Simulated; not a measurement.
# Pd2F4, PBE with spin-orbit coupling: a self-consistent calculation at fixed positions

Program: an electronic-structure code (development build), plane waves with its own PAW datasets. The cell is strained, with displaced atoms. It was generated, and needn't be a real material.

## Input

Lengths are in Å, energies in eV and positions fractional. Keys for the starting density, mixing and convergence are left out.

```yaml
crystal:
  lattice:
    - [4.795996, 0.030241, 0.017386]
    - [0.030241, 4.791477, -0.00814]
    - [0.011871, -0.005558, 3.277995]
  atoms:
    - { symbol: Pd, position: [0.004677, 0.992388, 0.005835] }
    - { symbol: Pd, position: [0.502686, 0.487728, 0.489895] }
    - { symbol: F, position: [0.305901, 0.30311, 0.988312] }
    - { symbol: F, position: [0.197096, 0.805089, 0.506089] }
    - { symbol: F, position: [0.702635, 0.695671, 0.003603] }
    - { symbol: F, position: [0.783586, 0.186257, 0.513192] }
kpoints:
  mp_grid: { grid: [4, 4, 6], shift: [0.0, 0.5, 0.5] }
magnetization:
  noncollinear: true
  spin_orbit: true
scf:
  occupations: { method: fermi_dirac }
hamiltonian:
  pseudopotentials: { kind: paw_fr }
  xc: pbe
basis:
  ecutwfc: 420
```

## Result

- Free energy: -17178.1287 eV per cell, -2863.0214 eV per atom (its zero depends on the PAW datasets)
- Energy extrapolated to zero smearing: -17178.0583 eV per cell
- Valence electrons: 64
- k-points at the start of the run: 48
- Spin: spinor wavefunctions, with every site's spin moment under 0.01 μB

Electrons near each atom are the smooth valence density's integral over a sphere (radii in Å: Pd 1.40, F 0.96). The spheres may overlap, only waves up to 11 Å⁻¹ are summed, and the values aren't ionic charges.

| Atom | Electrons |
|---|---|
| Pd 1 | 17.29 |
| Pd 2 | 17.35 |
| F 3 | 6.70 |
| F 4 | 6.71 |
| F 5 | 6.69 |
| F 6 | 6.72 |

Long-wave Fourier components of the smooth valence density, as the integral over the cell of the density times exp(-iG·r), in electrons:

| h k l | d, Å | Re | Im |
|---|---|---|---|
| 1 0 0 | 4.796 | -0.65 | 0.14 |
| 0 1 0 | 4.791 | 0.46 | -0.31 |
| 1 1 0 | 3.411 | 27.4 | 2.19 |
| 1 -1 0 | 3.368 | 27.2 | -2.79 |
| 0 0 1 | 3.278 | 0.04 | -0.26 |
| 1 0 1 | 2.715 | 15.5 | -0.20 |
| 0 1 -1 | 2.710 | 13.5 | 0.78 |
| 0 1 1 | 2.701 | 14.7 | 1.63 |
| 1 0 -1 | 2.697 | 15.0 | -0.88 |
| 2 0 0 | 2.398 | 3.45 | -1.44 |
| 0 2 0 | 2.396 | 4.55 | 1.92 |
| 1 1 1 | 2.367 | -16.7 | -1.59 |
| 1 1 -1 | 2.360 | -16.1 | -0.47 |
| 1 -1 1 | 2.358 | 16.4 | -1.02 |

A later search on this cell and these settings reached a state 17 meV per atom lower, so the state above isn't the ground state.
